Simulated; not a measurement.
# ClCs, PBE: a self-consistent calculation at fixed positions

Program: an electronic-structure code (development build), plane waves with its own PAW datasets. The system is an isolated atom, molecule or cluster in a periodic box.

## Input

Lengths are in Å, energies in eV and positions fractional. Keys for the starting density, mixing and convergence are left out.

```yaml
crystal:
  lattice:
    - [9.304623, 0.0, 0.0]
    - [0.0, 7.095866, 0.0]
    - [0.0, 0.0, 10.079056]
  atoms:
    - { symbol: Cl, position: [0.073279, 0.842478, 0.828342] }
    - { symbol: Cs, position: [0.744007, 0.976334, 0.094747] }
kpoints:
  mp_grid: { grid: [1, 1, 1], shift: [0.0, 0.0, 0.0] }
magnetization:
  spin_polarized: false
scf:
  occupations: { method: fermi_dirac }
  lower_state_search: "off"
hamiltonian:
  pseudopotentials: { kind: paw }
  xc: pbe
basis:
  ecutwfc: 420
```

## Result

- Free energy: -6751.7272 eV per cell, -3375.8636 eV per atom (its zero depends on the PAW datasets)
- Energy extrapolated to zero smearing: -6751.7246 eV per cell
- Valence electrons: 16
- k-points at the start of the run: 1
- Spin: not polarised

Electrons near each atom are the smooth valence density's integral over a sphere (radii in Å: Cl 1.28, Cs 1.40). The spheres may overlap, only waves up to 11 Å⁻¹ are summed, and the values aren't ionic charges.

| Atom | Electrons |
|---|---|
| Cl 1 | 6.12 |
| Cs 2 | 6.65 |

Long-wave Fourier components of the smooth valence density, as its integral over the cell times exp(-iG·r), in electrons:

| h k l | d, Å | Re | Im |
|---|---|---|---|
| 0 0 1 | 10.079 | 9.64 | 2.21 |
| 1 0 0 | 9.305 | 6.18 | 4.16 |
| 0 1 0 | 7.096 | 10.5 | 6.64 |
| 1 0 1 | 6.837 | 8.99 | 9.56 |
| 1 0 -1 | 6.837 | -3.68 | -1.26 |
| 0 1 1 | 5.802 | 2.70 | 2.79 |
| 0 1 -1 | 5.802 | 10.8 | 3.73 |
| 1 1 0 | 5.642 | 4.15 | 9.20 |
| 1 -1 0 | 5.642 | 1.46 | 0.01 |
| 0 0 2 | 5.040 | -1.04 | -0.50 |
| 1 1 1 | 4.923 | 2.06 | 10.9 |
| 1 1 -1 | 4.923 | 0.89 | 1.07 |
| 1 -1 1 | 4.923 | 9.01 | 2.25 |
| 1 -1 -1 | 4.923 | -7.29 | 1.61 |

This state isn't known to be the ground state.
